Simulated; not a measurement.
# In8Pt2Yb2, r2SCAN: a self-consistent calculation at fixed positions

Program: an electronic-structure code (development build), plane waves with its own PAW datasets. The cell is strained, with displaced atoms. It was generated, and needn't be a real material.

## Input

Lengths are in Å, energies in eV and positions fractional. Keys for the starting density, mixing and convergence are left out.

```yaml
crystal:
  lattice:
    - [4.317424, 0.108955, 0.166957]
    - [1.955877, -7.685456, -0.123379]
    - [-0.282306, -0.187884, -7.897748]
  atoms:
    - { symbol: In, position: [0.46986, 0.99971, 0.017765] }
    - { symbol: In, position: [0.488606, 0.012082, 0.498577] }
    - { symbol: Pt, position: [0.740925, 0.446399, 0.758071] }
    - { symbol: Pt, position: [0.225339, 0.557719, 0.237471] }
    - { symbol: In, position: [0.29833, 0.352258, 0.955918] }
    - { symbol: In, position: [0.695162, 0.628952, 0.443766] }
    - { symbol: In, position: [0.716575, 0.631805, 0.052139] }
    - { symbol: In, position: [0.292862, 0.37319, 0.536459] }
    - { symbol: Yb, position: [0.155459, 0.746112, 0.742255] }
    - { symbol: Yb, position: [0.866898, 0.243393, 0.270366] }
    - { symbol: In, position: [0.936282, 0.131958, 0.745542] }
    - { symbol: In, position: [0.089672, 0.856863, 0.266346] }
kpoints:
  mp_grid: { grid: [4, 3, 3], shift: [0.0, 0.0, 0.0] }
magnetization:
  spin_polarized: false
scf:
  occupations: { method: fermi_dirac, width: 0.1274 }
  lower_state_search: standard
hamiltonian:
  pseudopotentials: { kind: paw }
  xc: r2scan
basis:
  ecutwfc: 500
```

## Result

- Free energy: -97584.8569 eV per cell, -8132.0714 eV per atom (its zero depends on the PAW datasets)
- Energy extrapolated to zero smearing: -97584.6412 eV per cell
- Valence electrons: 188
- k-points at the start of the run: 19
- Spin: not polarised

Electrons near each atom are the smooth valence density's integral over a sphere (radii in Å: In 1.40, Pt 1.40, Yb 1.40). The spheres may overlap, only waves up to 11 Å⁻¹ are summed, and the values aren't ionic charges.

| Atom | Electrons |
|---|---|
| In 1 | 11.54 |
| In 2 | 11.56 |
| Pt 3 | 17.23 |
| Pt 4 | 17.41 |
| In 5 | 11.63 |
| In 6 | 11.64 |
| In 7 | 11.70 |
| In 8 | 11.67 |
| Yb 9 | 22.01 |
| Yb 10 | 22.04 |
| In 11 | 11.68 |
| In 12 | 11.81 |

Long-wave Fourier components of the smooth valence density, as its integral over the cell times exp(-iG·r), in electrons:

| h k l | d, Å | Re | Im |
|---|---|---|---|
| 0 0 1 | 7.874 | -3.43 | -3.15 |
| 0 1 0 | 7.726 | -23.4 | -0.57 |
| 0 1 1 | 5.651 | -7.06 | 0.64 |
| 0 1 -1 | 5.388 | 3.74 | 2.22 |
| 1 0 0 | 4.200 | 12.3 | -5.40 |
| 1 1 0 | 4.096 | 17.0 | -3.27 |
| 0 0 2 | 3.937 | -33.0 | 2.84 |
| 0 2 0 | 3.863 | -5.49 | -4.86 |
| 1 0 -1 | 3.841 | -6.50 | 1.15 |
| 1 1 -1 | 3.720 | -4.67 | -5.13 |
| 1 0 1 | 3.584 | 2.70 | -3.92 |
| 0 1 2 | 3.577 | 16.6 | -3.79 |
| 1 1 1 | 3.553 | -4.79 | 4.03 |
| 0 2 1 | 3.535 | -7.50 | 0.30 |

This state isn't known to be the ground state.
